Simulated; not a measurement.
# CeNi5, PBE +U: a self-consistent calculation at fixed positions

Program: an electronic-structure code (development build), plane waves with its own PAW datasets. The cell matches entry 1524202 of the Crystallography Open Database, at 0.984 times its volume per atom.

## Input

Lengths are in Å, energies in eV and positions fractional. Keys for the starting density, mixing and convergence are left out.

```yaml
crystal:
  lattice:
    - [4.85277821, 0.0, 0.0]
    - [-2.42638911, 4.20263125, 0.0]
    - [0.0, 0.0, 3.97253457]
  atoms:
    - { symbol: Ce, position: [0.0, 0.0, 0.0] }
    - { symbol: Ni, position: [0.3333, 0.6667, 0.0] }
    - { symbol: Ni, position: [0.6666, 0.3333, 0.0] }
    - { symbol: Ni, position: [0.5, 0.0, 0.5] }
    - { symbol: Ni, position: [0.5, 0.5, 0.5] }
    - { symbol: Ni, position: [0.0, 0.5, 0.5] }
kpoints:
  mp_grid: { grid: [4, 4, 5], shift: [0.0, 0.0, 0.5] }
magnetization:
  spin_polarized: true
scf:
  occupations: { method: fermi_dirac, width: 0.0976 }
hamiltonian:
  pseudopotentials: { kind: paw }
  xc: pbe
  hubbard:
    projectors: all-electron-ortho-atomic
    sites:
      - { species: Ce, l: f, u_eff: 4.86 }
      - { species: Ni, l: d, u_eff: 3.49 }
basis:
  ecutwfc: 420
```

## Result

- Free energy: -35766.7033 eV per cell, -5961.1172 eV per atom (its zero depends on the PAW datasets)
- Energy extrapolated to zero smearing: -35766.6562 eV per cell
- Valence electrons: 102
- k-points at the start of the run: 21
- Spin: collinear
- Total spin moment of the cell: about 0.7 μB

Electrons near each atom are the smooth valence density's integral over a sphere (radii in Å: Ce 1.40, Ni 1.38). The spheres may overlap, only waves up to 11 Å⁻¹ are summed, and the values aren't ionic charges. The spin moments are the program's own, from other spheres that don't overlap.

| Atom | Electrons | Spin moment, μB |
|---|---|---|
| Ce 1 | 9.45 | -1.02 |
| Ni 2 | 18.07 | 0.16 |
| Ni 3 | 18.07 | 0.16 |
| Ni 4 | 18.00 | 0.59 |
| Ni 5 | 18.00 | 0.60 |
| Ni 6 | 18.00 | 0.60 |

Long-wave Fourier components of the smooth valence density, as its integral over the cell times exp(-iG·r), in electrons:

| h k l | d, Å | Re | Im |
|---|---|---|---|
| 0 1 0 | 4.203 | -23.9 | 0.00 |
| 1 0 0 | 4.203 | -23.9 | 0.00 |
| 1 -1 0 | 4.203 | -23.9 | 0.00 |
| 0 0 1 | 3.973 | -8.38 | 0.00 |
| 0 1 1 | 2.887 | 4.27 | 0.00 |
| 0 1 -1 | 2.887 | 4.27 | 0.00 |
| 1 0 1 | 2.887 | 4.25 | 0.00 |
| 1 0 -1 | 2.887 | 4.25 | 0.00 |
| 1 -1 1 | 2.887 | 4.25 | 0.00 |
| 1 -1 -1 | 2.887 | 4.25 | 0.00 |
| 1 1 0 | 2.426 | 15.0 | 0.01 |
| 1 -2 0 | 2.426 | 15.0 | 0.01 |
| 2 -1 0 | 2.426 | 15.0 | 0.02 |
| 0 2 0 | 2.101 | 23.6 | 0.00 |

This state isn't known to be the ground state. An open f shell has many self-consistent states, and a run often ends in a higher one.
